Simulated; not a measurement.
# Ba3Bi3Na3, r2SCAN: a self-consistent calculation at fixed positions

Program: an electronic-structure code (development build), plane waves with its own PAW datasets. The cell matches entry 1535327 of the Crystallography Open Database, at 0.997 times its volume per atom.

## Input

Lengths are in Å, energies in eV and positions fractional. Keys for the starting density, mixing and convergence are left out.

```yaml
crystal:
  lattice:
    - [4.290923, 7.432093, 0.0]
    - [-4.290923, 7.432093, 0.0]
    - [0.0, 0.0, 5.085576]
  atoms:
    - { symbol: Ba, position: [0.4195, 0.5805, 0.0] }
    - { symbol: Ba, position: [0.5805, 0.0, 0.0] }
    - { symbol: Ba, position: [0.0, 0.4195, 0.0] }
    - { symbol: Bi, position: [0.0, 0.0, 0.0] }
    - { symbol: Na, position: [0.241, 0.0, 0.5] }
    - { symbol: Na, position: [0.0, 0.759, 0.5] }
    - { symbol: Na, position: [0.759, 0.241, 0.5] }
    - { symbol: Bi, position: [0.6667, 0.6666, 0.5] }
    - { symbol: Bi, position: [0.3333, 0.3334, 0.5] }
kpoints:
  mp_grid: { grid: [3, 3, 4], shift: [0.0, 0.0, 0.5] }
magnetization:
  spin_polarized: false
scf:
  occupations: { method: fermi_dirac }
  lower_state_search: "off"
hamiltonian:
  pseudopotentials: { kind: paw }
  xc: r2scan
basis:
  ecutwfc: 500
```

## Result

- Free energy: -59601.1289 eV per cell, -6622.3477 eV per atom (its zero depends on the PAW datasets)
- Energy extrapolated to zero smearing: -59601.1288 eV per cell
- Valence electrons: 102
- k-points at the start of the run: 8
- Spin: not polarised

Electrons near each atom are the smooth valence density's integral over a sphere (radii in Å: Ba 1.40, Bi 1.40, Na 1.40). The spheres may overlap, only waves up to 11 Å⁻¹ are summed, and the values aren't ionic charges.

| Atom | Electrons |
|---|---|
| Ba 1 | 7.35 |
| Ba 2 | 7.35 |
| Ba 3 | 7.35 |
| Bi 4 | 12.98 |
| Na 5 | 8.27 |
| Na 6 | 8.26 |
| Na 7 | 8.26 |
| Bi 8 | 13.01 |
| Bi 9 | 13.01 |

Long-wave Fourier components of the smooth valence density, as its integral over the cell times exp(-iG·r), in electrons:

| h k l | d, Å | Re | Im |
|---|---|---|---|
| 0 1 0 | 7.432 | 3.24 | 0.00 |
| 1 0 0 | 7.432 | 3.25 | 0.00 |
| 1 1 0 | 7.432 | 3.25 | 0.00 |
| 0 0 1 | 5.086 | -16.1 | 0.00 |
| 1 2 0 | 4.291 | 19.4 | -4.01 |
| 1 -1 0 | 4.291 | 19.4 | -4.01 |
| 2 1 0 | 4.291 | 19.4 | 4.01 |
| 0 1 1 | 4.197 | 9.10 | 0.00 |
| 0 1 -1 | 4.197 | 9.10 | 0.00 |
| 1 0 1 | 4.197 | 9.08 | 0.00 |
| 1 0 -1 | 4.197 | 9.08 | 0.00 |
| 1 1 1 | 4.197 | 9.08 | 0.00 |
| 1 1 -1 | 4.197 | 9.08 | 0.00 |
| 0 2 0 | 3.716 | 2.64 | 0.00 |

This state isn't known to be the ground state.
